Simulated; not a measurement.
# RbO8AuP2, PBE: a self-consistent calculation at fixed positions

Program: an electronic-structure code (development build), plane waves with its own PAW datasets. The cell is a known structure type with other elements put in, then strained and with its atoms displaced. It was generated, and needn't be a real material.

## Input

Lengths are in Å, energies in eV and positions fractional. Keys for the starting density, mixing and convergence are left out.

```yaml
crystal:
  lattice:
    - [0.054744, 5.244167, -0.079669]
    - [5.277078, -2.565592, 0.065349]
    - [3.207288, 0.135384, -6.411507]
  atoms:
    - { symbol: Rb, position: [0.49592, 0.978297, 0.514998] }
    - { symbol: O, position: [0.665733, 0.337754, 0.08417] }
    - { symbol: O, position: [0.322748, 0.634113, 0.920818] }
    - { symbol: Au, position: [0.986357, 0.994118, 0.005825] }
    - { symbol: O, position: [0.372651, 0.233281, 0.787993] }
    - { symbol: O, position: [0.135337, 0.765455, 0.207913] }
    - { symbol: O, position: [0.626288, 0.76504, 0.21035] }
    - { symbol: O, position: [0.849822, 0.232175, 0.791146] }
    - { symbol: P, position: [0.704115, 0.390953, 0.844672] }
    - { symbol: P, position: [0.303375, 0.596086, 0.167784] }
    - { symbol: O, position: [0.85666, 0.709528, 0.662256] }
    - { symbol: O, position: [0.145916, 0.276862, 0.348739] }
kpoints:
  mp_grid: { grid: [4, 4, 3], shift: [0.0, 0.5, 0.5] }
magnetization:
  spin_polarized: false
scf:
  occupations: { method: fermi_dirac }
  lower_state_search: "off"
hamiltonian:
  pseudopotentials: { kind: paw }
  xc: pbe
basis:
  ecutwfc: 420
```

## Result

- Free energy: -22463.0243 eV per cell, -1871.9187 eV per atom (its zero depends on the PAW datasets)
- Energy extrapolated to zero smearing: -22462.8422 eV per cell
- Valence electrons: 86
- k-points at the start of the run: 24
- Spin: not polarised

Electrons near each atom are the smooth valence density's integral over a sphere (radii in Å: Rb 1.40, O 0.95, Au 1.40, P 1.39). The spheres may overlap, only waves up to 11 Å⁻¹ are summed, and the values aren't ionic charges.

| Atom | Electrons |
|---|---|
| Rb 1 | 7.48 |
| O 2 | 5.66 |
| O 3 | 5.58 |
| Au 4 | 18.11 |
| O 5 | 5.63 |
| O 6 | 5.71 |
| O 7 | 5.77 |
| O 8 | 5.80 |
| P 9 | 8.04 |
| P 10 | 7.49 |
| O 11 | 5.64 |
| O 12 | 5.64 |

Long-wave Fourier components of the smooth valence density, as its integral over the cell times exp(-iG·r), in electrons:

| h k l | d, Å | Re | Im |
|---|---|---|---|
| 0 0 1 | 6.425 | 22.5 | 0.02 |
| 0 1 1 | 5.034 | 13.2 | -0.84 |
| 0 1 0 | 4.755 | 10.2 | 0.54 |
| 1 0 0 | 4.600 | 7.69 | 1.23 |
| 1 -1 0 | 4.581 | 8.50 | 1.07 |
| 1 0 1 | 4.258 | 4.26 | 0.83 |
| 1 -1 -1 | 4.109 | 4.47 | 1.58 |
| 0 1 2 | 3.468 | 28.5 | -1.54 |
| 1 -1 1 | 3.439 | 15.2 | -1.13 |
| 1 0 -1 | 3.374 | 15.2 | 2.22 |
| 0 0 2 | 3.212 | 0.21 | -1.66 |
| 0 1 -1 | 3.204 | -5.21 | 0.08 |
| 1 0 2 | 2.995 | 14.2 | 0.42 |
| 1 1 1 | 2.959 | 25.7 | 2.24 |

This state isn't known to be the ground state.
